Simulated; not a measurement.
# HgMn3N, a composed functional: a self-consistent calculation at fixed positions

Program: an electronic-structure code (development build), plane waves with its own PAW datasets. The cell is a known structure type with other elements put in, then strained and with its atoms displaced. It was generated, and needn't be a real material.

## Input

Lengths are in Å, energies in eV and positions fractional. Keys for the starting density, mixing and convergence are left out.

```yaml
crystal:
  lattice:
    - [4.233946, -0.103543, -0.096206]
    - [-0.103543, 4.176448, 0.035546]
    - [-0.096206, 0.035546, 4.044585]
  atoms:
    - { symbol: Hg, position: [0.038716, 0.044316, 0.040314] }
    - { symbol: Mn, position: [0.013099, 0.516959, 0.532649] }
    - { symbol: Mn, position: [0.448532, 0.947054, 0.438035] }
    - { symbol: Mn, position: [0.496865, 0.503301, 0.050735] }
    - { symbol: "N", position: [0.490638, 0.557322, 0.535213] }
kpoints:
  mp_grid: { grid: [4, 4, 5], shift: [0.0, 0.0, 0.0] }
magnetization:
  spin_polarized: false
scf:
  occupations: { method: methfessel_paxton, width: 0.0162 }
  lower_state_search: "off"
hamiltonian:
  pseudopotentials: { kind: paw }
  xc: { exchange: pbe, correlation: lda }
basis:
  ecutwfc: 420
```

## Result

- Free energy: -26070.9241 eV per cell, -5214.1848 eV per atom (its zero depends on the PAW datasets)
- Energy extrapolated to zero smearing: -26070.9242 eV per cell
- Valence electrons: 70
- k-points at the start of the run: 42
- Spin: not polarised

Electrons near each atom are the smooth valence density's integral over a sphere (radii in Å: Hg 1.40, Mn 1.40, N 1.02). The spheres may overlap, only waves up to 11 Å⁻¹ are summed, and the values aren't ionic charges.

| Atom | Electrons |
|---|---|
| Hg 1 | 18.82 |
| Mn 2 | 14.47 |
| Mn 3 | 15.28 |
| Mn 4 | 14.65 |
| N 5 | 5.12 |

Long-wave Fourier components of the smooth valence density, as its integral over the cell times exp(-iG·r), in electrons:

| h k l | d, Å | Re | Im |
|---|---|---|---|
| 1 0 0 | 4.227 | -0.62 | -9.19 |
| 0 1 0 | 4.172 | -1.75 | 2.77 |
| 0 0 1 | 4.041 | -0.65 | -8.91 |
| 1 -1 0 | 3.044 | 5.20 | 2.16 |
| 1 0 -1 | 2.990 | 5.90 | -4.39 |
| 0 1 1 | 2.926 | 5.71 | -14.6 |
| 1 1 0 | 2.900 | 5.78 | -11.4 |
| 0 1 -1 | 2.880 | 5.53 | -2.22 |
| 1 0 1 | 2.856 | 1.98 | 6.31 |
| 1 -1 -1 | 2.485 | 33.5 | 2.94 |
| 1 -1 1 | 2.381 | 32.3 | -3.43 |
| 1 1 -1 | 2.379 | 32.5 | 2.86 |
| 1 1 1 | 2.333 | 25.1 | -3.97 |
| 2 0 0 | 2.113 | 31.9 | 0.07 |

This state isn't known to be the ground state.
